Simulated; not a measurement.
# P4N4O2, PBE: a self-consistent calculation at fixed positions

Program: an electronic-structure code (development build), plane waves with its own PAW datasets. The cell is a known structure type with other elements put in, at an estimated volume. It was generated, and needn't be a real material.

## Input

Lengths are in Å, energies in eV and positions fractional. Keys for the starting density, mixing and convergence are left out.

```yaml
crystal:
  lattice:
    - [4.584895, 2.820749, 0.0]
    - [4.584895, -2.820749, 0.0]
    - [0.0, 0.0, -5.02965]
  atoms:
    - { symbol: P, position: [0.31, 0.02, 0.595] }
    - { symbol: P, position: [0.69, 0.98, 0.095] }
    - { symbol: P, position: [0.98, 0.69, 0.595] }
    - { symbol: P, position: [0.02, 0.31, 0.095] }
    - { symbol: "N", position: [0.334, 0.052, 0.256] }
    - { symbol: "N", position: [0.666, 0.948, 0.756] }
    - { symbol: "N", position: [0.948, 0.666, 0.256] }
    - { symbol: "N", position: [0.052, 0.334, 0.756] }
    - { symbol: O, position: [0.286, 0.714, 0.77] }
    - { symbol: O, position: [0.714, 0.286, 0.27] }
kpoints:
  mp_grid: { grid: [4, 4, 4], shift: [0.5, 0.5, 0.0] }
magnetization:
  spin_polarized: false
scf:
  occupations: { method: gaussian, width: 0.1613 }
  lower_state_search: "off"
hamiltonian:
  pseudopotentials: { kind: paw }
  xc: pbe
basis:
  ecutwfc: 420
```

## Result

- Free energy: -5685.7661 eV per cell, -568.5766 eV per atom (its zero depends on the PAW datasets)
- Energy extrapolated to zero smearing: -5685.7360 eV per cell
- Valence electrons: 52
- k-points at the start of the run: 18
- Spin: not polarised

Electrons near each atom are the smooth valence density's integral over a sphere (radii in Å: P 1.39, N 1.02, O 0.95). The spheres may overlap, only waves up to 11 Å⁻¹ are summed, and the values aren't ionic charges.

| Atom | Electrons |
|---|---|
| P 1 | 5.56 |
| P 2 | 5.56 |
| P 3 | 5.56 |
| P 4 | 5.56 |
| N 5 | 5.05 |
| N 6 | 5.05 |
| N 7 | 5.05 |
| N 8 | 5.05 |
| O 9 | 5.54 |
| O 10 | 5.54 |

Long-wave Fourier components of the smooth valence density, as its integral over the cell times exp(-iG·r), in electrons:

| h k l | d, Å | Re | Im |
|---|---|---|---|
| 0 1 0 | 4.805 | 5.24 | 0.00 |
| 1 0 0 | 4.805 | 5.24 | 0.00 |
| 1 1 0 | 4.585 | -7.63 | 0.00 |
| 0 1 1 | 3.474 | -6.97 | -1.70 |
| 0 1 -1 | 3.474 | 6.97 | -1.70 |
| 1 0 1 | 3.474 | 6.97 | 1.70 |
| 1 0 -1 | 3.474 | -6.97 | 1.70 |
| 1 -1 0 | 2.821 | -11.5 | 0.00 |
| 1 2 0 | 2.688 | -11.7 | 0.00 |
| 2 1 0 | 2.688 | -11.7 | 0.00 |
| 0 0 2 | 2.515 | -17.5 | -0.93 |
| 1 -1 1 | 2.460 | -12.3 | 3.91 |
| 1 -1 -1 | 2.460 | 12.3 | 3.91 |
| 0 2 0 | 2.402 | -4.58 | 0.00 |

This state isn't known to be the ground state.
